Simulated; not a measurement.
# V2O6Sr2, r2SCAN: a self-consistent calculation at fixed positions

Program: an electronic-structure code (development build), plane waves with its own PAW datasets. The cell is a known structure type with other elements put in, at an estimated volume. It was generated, and needn't be a real material.

## Input

Lengths are in Å, energies in eV and positions fractional. Keys for the starting density, mixing and convergence are left out.

```yaml
crystal:
  lattice:
    - [3.97820994, 0.0, 0.0]
    - [0.0, 3.97820994, 0.0]
    - [0.0, 0.0, 7.95641988]
  atoms:
    - { symbol: V, position: [0.0, 0.0, 0.0], spin: 1.0 }
    - { symbol: V, position: [0.0, 0.0, 0.5], spin: 1.0 }
    - { symbol: O, position: [0.5, 0.0, 0.0] }
    - { symbol: O, position: [0.5, 0.0, 0.5] }
    - { symbol: O, position: [0.0, 0.5, 0.0] }
    - { symbol: O, position: [0.0, 0.5, 0.5] }
    - { symbol: O, position: [0.0, 0.0, 0.25] }
    - { symbol: O, position: [0.0, 0.0, 0.75] }
    - { symbol: Sr, position: [0.5, 0.5, 0.25] }
    - { symbol: Sr, position: [0.5, 0.5, 0.75] }
kpoints:
  mp_grid: { grid: [5, 5, 3], shift: [0.5, 0.5, 0.5] }
magnetization:
  spin_polarized: true
scf:
  occupations: { method: fermi_dirac }
hamiltonian:
  pseudopotentials: { kind: paw }
  xc: r2scan
basis:
  ecutwfc: 500
```

## Result

- Free energy: -16369.9764 eV per cell, -1636.9976 eV per atom (its zero depends on the PAW datasets)
- Energy extrapolated to zero smearing: -16369.9069 eV per cell
- Valence electrons: 82
- k-points at the start of the run: 12
- Spin: collinear
- Total spin moment of the cell: about 2.0 μB

Electrons near each atom are the smooth valence density's integral over a sphere (radii in Å: V 1.40, O 0.95, Sr 1.40). The spheres may overlap, only waves up to 11 Å⁻¹ are summed, and the values aren't ionic charges. The spin moments are the program's own, from other spheres that don't overlap.

| Atom | Electrons | Spin moment, μB |
|---|---|---|
| V 1 | 12.82 | 0.89 |
| V 2 | 12.82 | 0.89 |
| O 3 | 5.70 | -0.04 |
| O 4 | 5.70 | -0.04 |
| O 5 | 5.70 | -0.04 |
| O 6 | 5.70 | -0.04 |
| O 7 | 5.70 | -0.04 |
| O 8 | 5.70 | -0.04 |
| Sr 9 | 7.99 | 0.00 |
| Sr 10 | 7.99 | 0.00 |

Long-wave Fourier components of the smooth valence density, as its integral over the cell times exp(-iG·r), in electrons:

| h k l | d, Å | Re | Im |
|---|---|---|---|
| 0 0 2 | 3.978 | 17.4 | 0.00 |
| 0 1 0 | 3.978 | 17.4 | 0.00 |
| 1 0 0 | 3.978 | 17.4 | 0.00 |
| 0 1 2 | 2.813 | 15.4 | 0.00 |
| 0 1 -2 | 2.813 | 15.4 | 0.00 |
| 1 0 2 | 2.813 | 15.4 | 0.00 |
| 1 0 -2 | 2.813 | 15.4 | 0.00 |
| 1 1 0 | 2.813 | 15.4 | 0.00 |
| 1 -1 0 | 2.813 | 15.4 | 0.00 |
| 1 1 2 | 2.297 | -14.8 | 0.00 |
| 1 1 -2 | 2.297 | -14.8 | 0.00 |
| 1 -1 2 | 2.297 | -14.8 | 0.00 |
| 1 -1 -2 | 2.297 | -14.8 | 0.00 |
| 0 0 4 | 1.989 | 33.7 | 0.00 |

This state isn't known to be the ground state.
